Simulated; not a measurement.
# I4Tl2Ag2, r2SCAN: a self-consistent calculation at fixed positions

Program: an electronic-structure code (development build), plane waves with its own PAW datasets. The cell is strained, with displaced atoms. It was generated, and needn't be a real material.

## Input

Lengths are in Å, energies in eV and positions fractional. Keys for the starting density, mixing and convergence are left out.

```yaml
crystal:
  lattice:
    - [-4.060923, 4.056285, 3.728843]
    - [4.066261, -4.053953, 3.732116]
    - [4.065497, 4.058527, -3.726305]
  atoms:
    - { symbol: I, position: [0.659932, 0.186743, 0.863656] }
    - { symbol: I, position: [0.199603, 0.35903, 0.509795] }
    - { symbol: I, position: [0.306009, 0.81779, 0.158768] }
    - { symbol: I, position: [0.816255, 0.70146, 0.480035] }
    - { symbol: Tl, position: [0.289777, 0.273324, 0.003146] }
    - { symbol: Tl, position: [0.747117, 0.729555, 0.01823] }
    - { symbol: Ag, position: [0.27652, 0.752729, 0.506426] }
    - { symbol: Ag, position: [0.784637, 0.242093, 0.50417] }
kpoints:
  mp_grid: { grid: [4, 3, 3], shift: [0.5, 0.5, 0.5] }
magnetization:
  spin_polarized: false
scf:
  occupations: { method: methfessel_paxton, width: 0.0688 }
  lower_state_search: "off"
hamiltonian:
  pseudopotentials: { kind: paw }
  xc: r2scan
basis:
  ecutwfc: 500
```

## Result

- Free energy: -68240.4009 eV per cell, -8530.0501 eV per atom (its zero depends on the PAW datasets)
- Energy extrapolated to zero smearing: -68240.4009 eV per cell
- Valence electrons: 132
- k-points at the start of the run: 18
- Spin: not polarised

Electrons near each atom are the smooth valence density's integral over a sphere (radii in Å: I 1.40, Tl 1.40, Ag 1.40). The spheres may overlap, only waves up to 11 Å⁻¹ are summed, and the values aren't ionic charges.

| Atom | Electrons |
|---|---|
| I 1 | 15.17 |
| I 2 | 15.23 |
| I 3 | 15.18 |
| I 4 | 15.14 |
| Tl 5 | 11.18 |
| Tl 6 | 11.19 |
| Ag 7 | 18.21 |
| Ag 8 | 18.00 |

Long-wave Fourier components of the smooth valence density, as its integral over the cell times exp(-iG·r), in electrons:

| h k l | d, Å | Re | Im |
|---|---|---|---|
| 0 0 1 | 5.747 | -23.9 | -2.45 |
| 1 -1 0 | 5.741 | -21.8 | 3.82 |
| 0 1 0 | 5.502 | -3.64 | 2.49 |
| 1 0 0 | 5.494 | -4.28 | -1.69 |
| 1 0 -1 | 5.494 | -4.77 | 3.66 |
| 0 1 -1 | 5.491 | -7.85 | -3.54 |
| 1 -1 -1 | 4.066 | 17.2 | -10.5 |
| 1 -1 1 | 4.057 | 14.8 | -14.0 |
| 1 1 -1 | 3.731 | 2.03 | 2.50 |
| 0 1 1 | 3.271 | 30.5 | -3.59 |
| 1 -2 0 | 3.268 | -32.2 | -7.18 |
| 1 0 1 | 3.267 | -28.9 | -0.37 |
| 1 0 -2 | 3.267 | 29.7 | 3.78 |
| 2 -1 -1 | 3.265 | -29.8 | -4.31 |

This state isn't known to be the ground state.
